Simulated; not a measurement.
# H4S4C4N4, r2SCAN: a self-consistent calculation at fixed positions

Program: an electronic-structure code (development build), plane waves with its own PAW datasets. The cell is a known structure type with other elements put in, at an estimated volume. It was generated, and needn't be a real material.

## Input

Lengths are in Å, energies in eV and positions fractional. Keys for the starting density, mixing and convergence are left out.

```yaml
crystal:
  lattice:
    - [3.993288, 3.632657, 0.0]
    - [3.993288, -3.632657, 0.0]
    - [0.487588, 0.0, -7.439206]
  atoms:
    - { symbol: H, position: [0.45804, 0.75408, 0.90484] }
    - { symbol: H, position: [0.24592, 0.54196, 0.59516] }
    - { symbol: H, position: [0.54196, 0.24592, 0.09516] }
    - { symbol: H, position: [0.75408, 0.45804, 0.40484] }
    - { symbol: S, position: [0.70259, 0.76679, 0.193] }
    - { symbol: S, position: [0.23321, 0.29741, 0.307] }
    - { symbol: S, position: [0.29741, 0.23321, 0.807] }
    - { symbol: S, position: [0.76679, 0.70259, 0.693] }
    - { symbol: C, position: [0.9577, 0.7517, 0.1064] }
    - { symbol: C, position: [0.2483, 0.0423, 0.3936] }
    - { symbol: C, position: [0.0423, 0.2483, 0.8936] }
    - { symbol: C, position: [0.7517, 0.9577, 0.6064] }
    - { symbol: "N", position: [0.1411, 0.7397, 0.0439] }
    - { symbol: "N", position: [0.2603, 0.8589, 0.4561] }
    - { symbol: "N", position: [0.8589, 0.2603, 0.9561] }
    - { symbol: "N", position: [0.7397, 0.1411, 0.5439] }
kpoints:
  mp_grid: { grid: [4, 4, 3], shift: [0.5, 0.5, 0.5] }
magnetization:
  spin_polarized: false
scf:
  occupations: { method: gaussian, width: 0.0243 }
  lower_state_search: "off"
hamiltonian:
  pseudopotentials: { kind: paw }
  xc: r2scan
basis:
  ecutwfc: 500
```

## Result

- Free energy: -6214.1676 eV per cell, -388.3855 eV per atom (its zero depends on the PAW datasets)
- Energy extrapolated to zero smearing: -6214.1676 eV per cell
- Valence electrons: 64
- k-points at the start of the run: 16
- Spin: not polarised

Electrons near each atom are the smooth valence density's integral over a sphere (radii in Å: H 0.66, S 1.32, C 1.06, N 1.02). The spheres may overlap, only waves up to 11 Å⁻¹ are summed, and the values aren't ionic charges.

| Atom | Electrons |
|---|---|
| H 1 | 0.34 |
| H 2 | 0.34 |
| H 3 | 0.34 |
| H 4 | 0.34 |
| S 5 | 5.87 |
| S 6 | 5.87 |
| S 7 | 5.87 |
| S 8 | 5.87 |
| C 9 | 5.55 |
| C 10 | 5.55 |
| C 11 | 5.55 |
| C 12 | 5.55 |
| N 13 | 5.53 |
| N 14 | 5.53 |
| N 15 | 5.53 |
| N 16 | 5.53 |

Long-wave Fourier components of the smooth valence density, as its integral over the cell times exp(-iG·r), in electrons:

| h k l | d, Å | Re | Im |
|---|---|---|---|
| 0 1 0 | 5.369 | 8.24 | 0.00 |
| 1 0 0 | 5.369 | 8.24 | 0.00 |
| 0 1 1 | 4.448 | -1.86 | 0.00 |
| 1 0 1 | 4.448 | 1.86 | 0.00 |
| 0 1 -1 | 4.265 | -13.8 | 0.00 |
| 1 0 -1 | 4.265 | 13.8 | 0.00 |
| 1 1 0 | 3.985 | -4.92 | 0.00 |
| 0 0 2 | 3.720 | 6.34 | 0.00 |
| 1 -1 0 | 3.633 | 2.07 | 0.00 |
| 1 -1 1 | 3.264 | -5.03 | 0.00 |
| 1 -1 -1 | 3.264 | 5.03 | 0.00 |
| 0 1 2 | 3.123 | 17.7 | 0.00 |
| 1 0 2 | 3.123 | 17.7 | 0.00 |
| 0 1 -2 | 2.996 | -7.68 | 0.00 |

This state isn't known to be the ground state.
